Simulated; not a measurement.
# Br4Be3, PBE with spin-orbit coupling: a self-consistent calculation at fixed positions

Program: an electronic-structure code (development build), plane waves with its own PAW datasets. The cell is a crystal's, with a point defect. It was generated, and needn't be a real material.

## Input

Lengths are in Å, energies in eV and positions fractional. Keys for the starting density, mixing and convergence are left out.

```yaml
crystal:
  lattice:
    - [-0.008022, -0.00636, 5.831887]
    - [5.800639, -0.000208, -0.00806]
    - [2.904137, 5.49345, -2.925942]
  atoms:
    - { symbol: Br, position: [0.092712, 0.076872, 0.216991] }
    - { symbol: Br, position: [0.898192, 0.910831, 0.774437] }
    - { symbol: Br, position: [0.391288, 0.325328, 0.791457] }
    - { symbol: Br, position: [0.610745, 0.688655, 0.221501] }
    - { symbol: Be, position: [0.256294, 0.01131, 0.013376] }
    - { symbol: Be, position: [0.735559, 0.99009, 0.985151] }
    - { symbol: Be, position: [0.90286, 0.389561, 0.742521] }
kpoints:
  mp_grid: { grid: [4, 4, 4], shift: [0.5, 0.5, 0.0] }
magnetization:
  noncollinear: true
  spin_orbit: true
scf:
  occupations: { method: cold, width: 0.2766 }
hamiltonian:
  pseudopotentials: { kind: paw_fr }
  xc: pbe
basis:
  ecutwfc: 420
```

## Result

- Free energy: -11413.9465 eV per cell, -1630.5638 eV per atom (its zero depends on the PAW datasets)
- Energy extrapolated to zero smearing: -11413.9465 eV per cell
- Valence electrons: 34
- k-points at the start of the run: 32
- Spin: spinor wavefunctions, with every site's spin moment under 0.01 μB

Electrons near each atom are the smooth valence density's integral over a sphere (radii in Å: Br 1.40, Be 1.31). The spheres may overlap, only waves up to 11 Å⁻¹ are summed, and the values aren't ionic charges.

| Atom | Electrons |
|---|---|
| Br 1 | 6.19 |
| Br 2 | 6.13 |
| Br 3 | 6.13 |
| Br 4 | 6.15 |
| Be 5 | 2.14 |
| Be 6 | 2.08 |
| Be 7 | 1.41 |

Long-wave Fourier components of the smooth valence density, as its integral over the cell times exp(-iG·r), in electrons:

| h k l | d, Å | Re | Im |
|---|---|---|---|
| 0 0 1 | 5.490 | 6.77 | 1.39 |
| 1 0 -1 | 5.155 | -0.02 | -1.35 |
| 1 0 0 | 5.146 | 1.38 | 1.04 |
| 0 1 0 | 5.129 | 6.00 | -0.30 |
| 0 1 1 | 5.129 | 7.97 | -1.91 |
| 1 -1 -1 | 4.118 | 0.58 | 0.76 |
| 1 1 0 | 4.107 | 0.96 | -0.61 |
| 1 -1 -2 | 3.297 | -11.7 | -0.48 |
| 1 -1 0 | 3.292 | 12.0 | 0.21 |
| 1 1 -1 | 3.291 | 11.6 | 0.36 |
| 1 1 1 | 3.286 | -11.5 | -0.07 |
| 1 0 -2 | 3.103 | -1.23 | -0.07 |
| 1 0 1 | 3.097 | -0.30 | 0.19 |
| 0 1 -1 | 3.096 | -1.40 | 0.47 |

This state isn't known to be the ground state.
